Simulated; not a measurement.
# O6Ge2Cu2, r2SCAN: a self-consistent calculation at fixed positions

Program: an electronic-structure code (development build), plane waves with its own PAW datasets. The cell is disordered. It was generated, and needn't be a real material.

## Input

Lengths are in Å, energies in eV and positions fractional. Keys for the starting density, mixing and convergence are left out.

```yaml
crystal:
  lattice:
    - [5.575107, 0.455309, 0.350033]
    - [0.492497, 4.624173, -0.237095]
    - [0.352184, 0.112724, 5.027122]
  atoms:
    - { symbol: O, position: [0.621456, 0.453258, 0.07164] }
    - { symbol: O, position: [0.858964, 0.435761, 0.673008] }
    - { symbol: O, position: [0.255139, 0.856256, 0.594688] }
    - { symbol: O, position: [0.952785, 0.048218, 0.501636] }
    - { symbol: Ge, position: [0.272501, 0.83819, 0.057772] }
    - { symbol: Ge, position: [0.032181, 0.392933, 0.192593] }
    - { symbol: Cu, position: [0.529335, 0.16972, 0.687172] }
    - { symbol: Cu, position: [0.732833, 0.935847, 0.149441] }
    - { symbol: O, position: [0.587277, 0.650668, 0.522809] }
    - { symbol: O, position: [0.157915, 0.521367, 0.759284] }
kpoints:
  mp_grid: { grid: [4, 4, 4], shift: [0.5, 0.0, 0.0] }
magnetization:
  spin_polarized: false
scf:
  occupations: { method: fermi_dirac, width: 0.018 }
  lower_state_search: "off"
hamiltonian:
  pseudopotentials: { kind: paw }
  xc: r2scan
basis:
  ecutwfc: 500
```

## Result

- Free energy: -25256.2918 eV per cell, -2525.6292 eV per atom (its zero depends on the PAW datasets)
- Energy extrapolated to zero smearing: -25256.2904 eV per cell
- Valence electrons: 102
- k-points at the start of the run: 32
- Spin: not polarised

Electrons near each atom are the smooth valence density's integral over a sphere (radii in Å: O 0.95, Ge 1.40, Cu 1.40). The spheres may overlap, only waves up to 11 Å⁻¹ are summed, and the values aren't ionic charges.

| Atom | Electrons |
|---|---|
| O 1 | 5.38 |
| O 2 | 5.26 |
| O 3 | 5.32 |
| O 4 | 5.36 |
| Ge 5 | 12.50 |
| Ge 6 | 12.50 |
| Cu 7 | 17.97 |
| Cu 8 | 18.01 |
| O 9 | 5.31 |
| O 10 | 5.38 |

Long-wave Fourier components of the smooth valence density, as the integral over the cell of the density times exp(-iG·r), in electrons:

| h k l | d, Å | Re | Im |
|---|---|---|---|
| 1 0 0 | 5.456 | -5.90 | 8.40 |
| 0 0 1 | 4.990 | 6.30 | -1.75 |
| 0 1 0 | 4.573 | 10.5 | -1.50 |
| 1 0 1 | 3.969 | 11.3 | -17.5 |
| 1 1 0 | 3.881 | -4.11 | 6.66 |
| 0 1 -1 | 3.453 | -11.1 | 12.9 |
| 1 0 -1 | 3.450 | -6.33 | 14.2 |
| 0 1 1 | 3.296 | 13.2 | 4.57 |
| 1 -1 0 | 3.220 | -20.8 | 5.33 |
| 1 1 1 | 3.156 | -9.93 | 6.10 |
| 1 1 -1 | 2.978 | 5.65 | -2.23 |
| 1 -1 1 | 2.861 | 19.2 | -4.29 |
| 2 0 0 | 2.728 | -2.03 | -14.2 |
| 1 -1 -1 | 2.574 | -28.1 | 17.3 |

This state isn't known to be the ground state.
